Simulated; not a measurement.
# AlAu, PBEsol: a self-consistent calculation at fixed positions

Program: an electronic-structure code (development build), plane waves with its own PAW datasets. The cell is a known structure type with other elements put in, at an estimated volume. It was generated, and needn't be a real material.

## Input

Lengths are in Å, energies in eV and positions fractional. Keys for the starting density, mixing and convergence are left out.

```yaml
crystal:
  lattice:
    - [0.0, 2.76028, 2.76028]
    - [2.76028, 0.0, 2.76028]
    - [2.76028, 2.76028, 0.0]
  atoms:
    - { symbol: Al, position: [0.0, 0.0, 0.0] }
    - { symbol: Au, position: [0.25, 0.25, 0.25] }
kpoints:
  mp_grid: { grid: [6, 6, 6], shift: [0.0, 0.0, 0.0] }
magnetization:
  spin_polarized: false
scf:
  occupations: { method: fermi_dirac }
  lower_state_search: "off"
hamiltonian:
  pseudopotentials: { kind: paw }
  xc: pbesol
basis:
  ecutwfc: 420
```

## Result

- Free energy: -13531.3902 eV per cell, -6765.6951 eV per atom (its zero depends on the PAW datasets)
- Energy extrapolated to zero smearing: -13531.3692 eV per cell
- Valence electrons: 22
- k-points at the start of the run: 16
- Spin: not polarised

Electrons near each atom are the smooth valence density's integral over a sphere (radii in Å: Al 1.40, Au 1.40). The spheres may overlap, only waves up to 11 Å⁻¹ are summed, and the values aren't ionic charges.

| Atom | Electrons |
|---|---|
| Al 1 | 2.55 |
| Au 2 | 18.12 |

Long-wave Fourier components of the smooth valence density, as its integral over the cell times exp(-iG·r), in electrons:

| h k l | d, Å | Re | Im |
|---|---|---|---|
| 0 0 1 | 3.187 | 0.58 | -12.3 |
| 0 1 0 | 3.187 | 0.58 | -12.3 |
| 1 0 0 | 3.187 | 0.58 | -12.3 |
| 1 1 1 | 3.187 | 0.58 | 12.3 |
| 0 1 1 | 2.760 | -10.4 | 0.00 |
| 1 0 1 | 2.760 | -10.4 | 0.00 |
| 1 1 0 | 2.760 | -10.4 | 0.00 |
| 0 1 -1 | 1.952 | 6.62 | 0.00 |
| 1 0 -1 | 1.952 | 6.62 | 0.00 |
| 1 1 2 | 1.952 | 6.62 | 0.00 |
| 1 -1 0 | 1.952 | 6.62 | 0.00 |
| 1 2 1 | 1.952 | 6.62 | 0.00 |
| 2 1 1 | 1.952 | 6.62 | 0.00 |
| 0 1 2 | 1.665 | -0.18 | 4.83 |

This state isn't known to be the ground state.
